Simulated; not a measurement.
# Sb2Li6, r2SCAN0: a self-consistent calculation at fixed positions

Program: an electronic-structure code (development build), plane waves with its own PAW datasets. The cell is a known structure type with other elements put in, at an estimated volume. It was generated, and needn't be a real material.

## Input

Lengths are in Å, energies in eV and positions fractional. Keys for the starting density, mixing and convergence are left out.

```yaml
crystal:
  lattice:
    - [2.766587, 4.79187, 0.0]
    - [-2.766587, 4.79187, 0.0]
    - [0.0, -3.19458, 5.15345]
  atoms:
    - { symbol: Sb, position: [0.182, 0.182, 0.546] }
    - { symbol: Sb, position: [0.818, 0.818, 0.454] }
    - { symbol: Li, position: [0.422, 0.0785, 0.2415] }
    - { symbol: Li, position: [0.741, 0.422, 0.2415] }
    - { symbol: Li, position: [0.0785, 0.741, 0.2415] }
    - { symbol: Li, position: [0.578, 0.9215, 0.7585] }
    - { symbol: Li, position: [0.259, 0.578, 0.7585] }
    - { symbol: Li, position: [0.9215, 0.259, 0.7585] }
kpoints:
  mp_grid: { grid: [2, 2, 2], shift: [0, 0, 0] }
magnetization:
  spin_polarized: false
scf:
  occupations: { method: fermi_dirac }
hamiltonian:
  pseudopotentials: { kind: paw }
  xc: r2scan0
basis:
  ecutwfc: 500
```

## Result

The hybrid ran on the mesh above. Its free energy and density were then corrected to a 4×4×4 mesh, by adding the change that an r2SCAN run showed between the two meshes.

- Free energy: -14224.7103 eV per cell, -1778.0888 eV per atom (its zero depends on the PAW datasets)
- Valence electrons: 48
- k-points at the start of the run: 4
- Spin: not polarised

Electrons near each atom are the smooth valence density's integral over a sphere (radii in Å: Sb 1.40, Li 1.40). The spheres may overlap, only waves up to 11 Å⁻¹ are summed, and the values aren't ionic charges.

| Atom | Electrons |
|---|---|
| Sb 1 | 13.57 |
| Sb 2 | 13.57 |
| Li 3 | 3.25 |
| Li 4 | 3.25 |
| Li 5 | 3.25 |
| Li 6 | 3.25 |
| Li 7 | 3.25 |
| Li 8 | 3.25 |

Long-wave Fourier components of the smooth valence density, as its integral over the cell times exp(-iG·r), in electrons:

| h k l | d, Å | Re | Im |
|---|---|---|---|
| 0 0 1 | 5.153 | -23.0 | 0.00 |
| 0 1 0 | 4.577 | 9.62 | 0.00 |
| 1 0 0 | 4.577 | 9.62 | 0.00 |
| 1 1 -1 | 4.577 | 9.62 | 0.00 |
| 1 1 0 | 4.073 | -14.9 | 0.00 |
| 0 1 -1 | 4.073 | -14.9 | 0.00 |
| 1 0 -1 | 4.073 | -14.9 | 0.00 |
| 0 1 1 | 3.008 | -2.05 | 0.00 |
| 1 0 1 | 3.008 | -2.05 | 0.00 |
| 1 1 -2 | 3.008 | -2.05 | 0.00 |
| 1 2 -1 | 2.767 | 11.3 | 0.00 |
| 1 -1 0 | 2.767 | 11.3 | 0.00 |
| 2 1 -1 | 2.767 | 11.3 | 0.00 |
| 0 1 -2 | 2.598 | 13.2 | 0.00 |

This state isn't known to be the ground state.
